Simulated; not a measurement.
# Cr2W2O8, LDA: a self-consistent calculation at fixed positions

Program: an electronic-structure code (development build), plane waves with its own PAW datasets. The cell is a known structure type with other elements put in, at an estimated volume. It was generated, and needn't be a real material.

## Input

Lengths are in Å, energies in eV and positions fractional. Keys for the starting density, mixing and convergence are left out.

```yaml
crystal:
  lattice:
    - [4.81289598, 0.0, 0.0]
    - [0.0, 5.80294879, 0.0]
    - [0.0, 0.0, 5.03878705]
  atoms:
    - { symbol: Cr, position: [0.5, 0.6744, 0.25] }
    - { symbol: Cr, position: [0.5, 0.3256, 0.75] }
    - { symbol: W, position: [0.0, 0.1799, 0.25] }
    - { symbol: W, position: [0.0, 0.8201, 0.75] }
    - { symbol: O, position: [0.2159, 0.105, 0.566] }
    - { symbol: O, position: [0.7841, 0.105, 0.934] }
    - { symbol: O, position: [0.7841, 0.895, 0.434] }
    - { symbol: O, position: [0.2159, 0.895, 0.066] }
    - { symbol: O, position: [0.2538, 0.3744, 0.1096] }
    - { symbol: O, position: [0.7462, 0.3744, 0.3904] }
    - { symbol: O, position: [0.7462, 0.6256, 0.8904] }
    - { symbol: O, position: [0.2538, 0.6256, 0.6096] }
kpoints:
  mp_grid: { grid: [4, 3, 4], shift: [0.0, 0.5, 0.0] }
magnetization:
  spin_polarized: false
scf:
  occupations: { method: cold, width: 0.0128 }
  lower_state_search: "off"
hamiltonian:
  pseudopotentials: { kind: paw }
  xc: lda
basis:
  ecutwfc: 420
```

## Result

- Free energy: -31346.9133 eV per cell, -2612.2428 eV per atom (its zero depends on the PAW datasets)
- Energy extrapolated to zero smearing: -31346.9132 eV per cell
- Valence electrons: 104
- k-points at the start of the run: 20
- Spin: not polarised

Electrons near each atom are the smooth valence density's integral over a sphere (radii in Å: Cr 1.40, W 1.40, O 0.95). The spheres may overlap, only waves up to 11 Å⁻¹ are summed, and the values aren't ionic charges.

| Atom | Electrons |
|---|---|
| Cr 1 | 13.16 |
| Cr 2 | 13.16 |
| W 3 | 13.46 |
| W 4 | 13.46 |
| O 5 | 5.70 |
| O 6 | 5.70 |
| O 7 | 5.70 |
| O 8 | 5.70 |
| O 9 | 5.71 |
| O 10 | 5.71 |
| O 11 | 5.71 |
| O 12 | 5.71 |

Long-wave Fourier components of the smooth valence density, as its integral over the cell times exp(-iG·r), in electrons:

| h k l | d, Å | Re | Im |
|---|---|---|---|
| 0 1 0 | 5.803 | 0.39 | 0.00 |
| 1 0 0 | 4.813 | 1.57 | 0.00 |
| 0 1 1 | 3.805 | -1.34 | 0.00 |
| 0 1 -1 | 3.805 | 1.34 | 0.00 |
| 1 1 0 | 3.704 | 20.5 | 0.00 |
| 1 -1 0 | 3.704 | 20.5 | 0.00 |
| 1 1 1 | 2.985 | -28.1 | 0.00 |
| 1 1 -1 | 2.985 | 28.1 | 0.00 |
| 1 -1 1 | 2.985 | 28.1 | 0.00 |
| 1 -1 -1 | 2.985 | -28.1 | 0.00 |
| 0 2 0 | 2.901 | -15.2 | 0.00 |
| 0 0 2 | 2.519 | -14.5 | 0.00 |
| 0 2 1 | 2.514 | -6.35 | 0.00 |
| 0 2 -1 | 2.514 | 6.35 | 0.00 |

This state isn't known to be the ground state.
